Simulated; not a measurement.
# Cl7CrSn4, PBE: a self-consistent calculation at fixed positions

Program: an electronic-structure code (development build), plane waves with its own PAW datasets. The cell is a crystal's, with a point defect. It was generated, and needn't be a real material.

## Input

Lengths are in Å, energies in eV and positions fractional. Keys for the starting density, mixing and convergence are left out.

```yaml
crystal:
  lattice:
    - [7.73863, 0.041881, 0.001655]
    - [0.04948, 9.360845, 0.025836]
    - [0.000941, 0.012431, 4.410526]
  atoms:
    - { symbol: Cl, position: [0.02225, 0.84953, 0.232482] }
    - { symbol: Cr, position: [0.003391, 0.16099, 0.734428] }
    - { symbol: Cl, position: [0.517919, 0.65253, 0.245112] }
    - { symbol: Cl, position: [0.464872, 0.32192, 0.766302] }
    - { symbol: Cl, position: [0.635673, 0.088787, 0.284488] }
    - { symbol: Cl, position: [0.365325, 0.908728, 0.770776] }
    - { symbol: Cl, position: [0.095658, 0.417624, 0.210265] }
    - { symbol: Cl, position: [0.869552, 0.57038, 0.714486] }
    - { symbol: Sn, position: [0.241988, 0.101833, 0.220404] }
    - { symbol: Sn, position: [0.794673, 0.935122, 0.735269] }
    - { symbol: Sn, position: [0.733164, 0.416854, 0.200632] }
    - { symbol: Sn, position: [0.265951, 0.579462, 0.771227] }
kpoints:
  mp_grid: { grid: [3, 2, 4], shift: [0.5, 0.0, 0.0] }
magnetization:
  spin_polarized: false
scf:
  occupations: { method: fermi_dirac }
  lower_state_search: "off"
hamiltonian:
  pseudopotentials: { kind: paw }
  xc: pbe
basis:
  ecutwfc: 420
```

## Result

- Free energy: -35034.7148 eV per cell, -2919.5596 eV per atom (its zero depends on the PAW datasets)
- Energy extrapolated to zero smearing: -35034.4674 eV per cell
- Valence electrons: 119
- k-points at the start of the run: 14
- Spin: not polarised

Electrons near each atom are the smooth valence density's integral over a sphere (radii in Å: Cl 1.28, Cr 1.40, Sn 1.40). The spheres may overlap, only waves up to 11 Å⁻¹ are summed, and the values aren't ionic charges.

| Atom | Electrons |
|---|---|
| Cl 1 | 6.15 |
| Cr 2 | 12.85 |
| Cl 3 | 6.15 |
| Cl 4 | 6.16 |
| Cl 5 | 6.16 |
| Cl 6 | 6.14 |
| Cl 7 | 6.20 |
| Cl 8 | 6.18 |
| Sn 9 | 11.96 |
| Sn 10 | 12.03 |
| Sn 11 | 11.92 |
| Sn 12 | 11.85 |

Long-wave Fourier components of the smooth valence density, as its integral over the cell times exp(-iG·r), in electrons:

| h k l | d, Å | Re | Im |
|---|---|---|---|
| 0 1 0 | 9.360 | 3.55 | -9.62 |
| 1 0 0 | 7.738 | 9.42 | -1.23 |
| 1 1 0 | 5.996 | 6.85 | -5.45 |
| 1 -1 0 | 5.933 | 7.19 | 4.73 |
| 0 2 0 | 4.680 | 20.4 | -7.86 |
| 0 0 1 | 4.410 | 5.34 | 6.88 |
| 1 2 0 | 4.024 | -19.0 | 2.66 |
| 0 1 1 | 3.998 | -11.3 | 2.91 |
| 1 -2 0 | 3.986 | 20.5 | 7.46 |
| 0 1 -1 | 3.981 | 3.13 | -5.87 |
| 2 0 0 | 3.869 | -12.6 | 3.52 |
| 1 0 1 | 3.832 | 0.82 | 3.95 |
| 1 0 -1 | 3.831 | -3.23 | -11.3 |
| 2 1 0 | 3.589 | -6.94 | -1.53 |

This state isn't known to be the ground state.
